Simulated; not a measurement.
# Ru2Al2, a composed functional: a self-consistent calculation at fixed positions

Program: an electronic-structure code (development build), plane waves with its own PAW datasets. The cell is strained, with displaced atoms. It was generated, and needn't be a real material.

## Input

Lengths are in Å, energies in eV and positions fractional. Keys for the starting density, mixing and convergence are left out.

```yaml
crystal:
  lattice:
    - [5.831979, 0.002315, 0.04199]
    - [0.001157, 3.000988, 0.020425]
    - [0.020995, 0.020425, 3.018528]
  atoms:
    - { symbol: Ru, position: [0.239915, 0.47613, 0.518234] }
    - { symbol: Ru, position: [0.77361, 0.511308, 0.540012] }
    - { symbol: Al, position: [0.011605, 0.015201, 0.049348] }
    - { symbol: Al, position: [0.492403, 0.973799, 0.981497] }
kpoints:
  mp_grid: { grid: [2, 4, 4], shift: [0, 0, 0] }
magnetization:
  spin_polarized: false
scf:
  occupations: { method: fermi_dirac, width: 0.035 }
hamiltonian:
  pseudopotentials: { kind: paw }
  xc: { exchange: pbesol, correlation: pbesol, exx: { coeff: 0.433 } }
basis:
  ecutwfc: 420
```

## Result

The hybrid ran on the mesh above. Its free energy and density were then corrected to a 3×6×6 mesh, by adding the change that a PBEsol run showed between the two meshes.

- Free energy: -12765.3829 eV per cell, -3191.3457 eV per atom (its zero depends on the PAW datasets)
- Valence electrons: 38
- k-points at the start of the run: 20
- Spin: not polarised

Electrons near each atom are the smooth valence density's integral over a sphere (radii in Å: Ru 1.40, Al 1.40). The spheres may overlap, only waves up to 11 Å⁻¹ are summed, and the values aren't ionic charges.

| Atom | Electrons |
|---|---|
| Ru 1 | 15.58 |
| Ru 2 | 15.44 |
| Al 3 | 2.89 |
| Al 4 | 2.51 |

Long-wave Fourier components of the smooth valence density, as its integral over the cell times exp(-iG·r), in electrons:

| h k l | d, Å | Re | Im |
|---|---|---|---|
| 1 0 0 | 5.832 | 2.96 | -0.36 |
| 0 0 1 | 3.018 | -18.1 | 3.46 |
| 0 1 0 | 3.001 | -18.3 | -0.74 |
| 2 0 0 | 2.916 | -17.5 | 1.56 |
| 1 0 1 | 2.696 | -2.96 | 0.49 |
| 1 1 0 | 2.669 | -3.69 | -0.09 |
| 1 -1 0 | 2.667 | 0.13 | 0.06 |
| 1 0 -1 | 2.665 | -0.63 | 0.03 |
| 0 1 1 | 2.143 | 12.3 | -1.79 |
| 0 1 -1 | 2.114 | 12.0 | 2.73 |
| 2 0 1 | 2.112 | 11.4 | -3.16 |
| 2 1 0 | 2.092 | 11.4 | -0.52 |
| 2 -1 0 | 2.091 | 11.9 | -1.50 |
| 2 0 -1 | 2.082 | 11.8 | 1.17 |

This state isn't known to be the ground state.
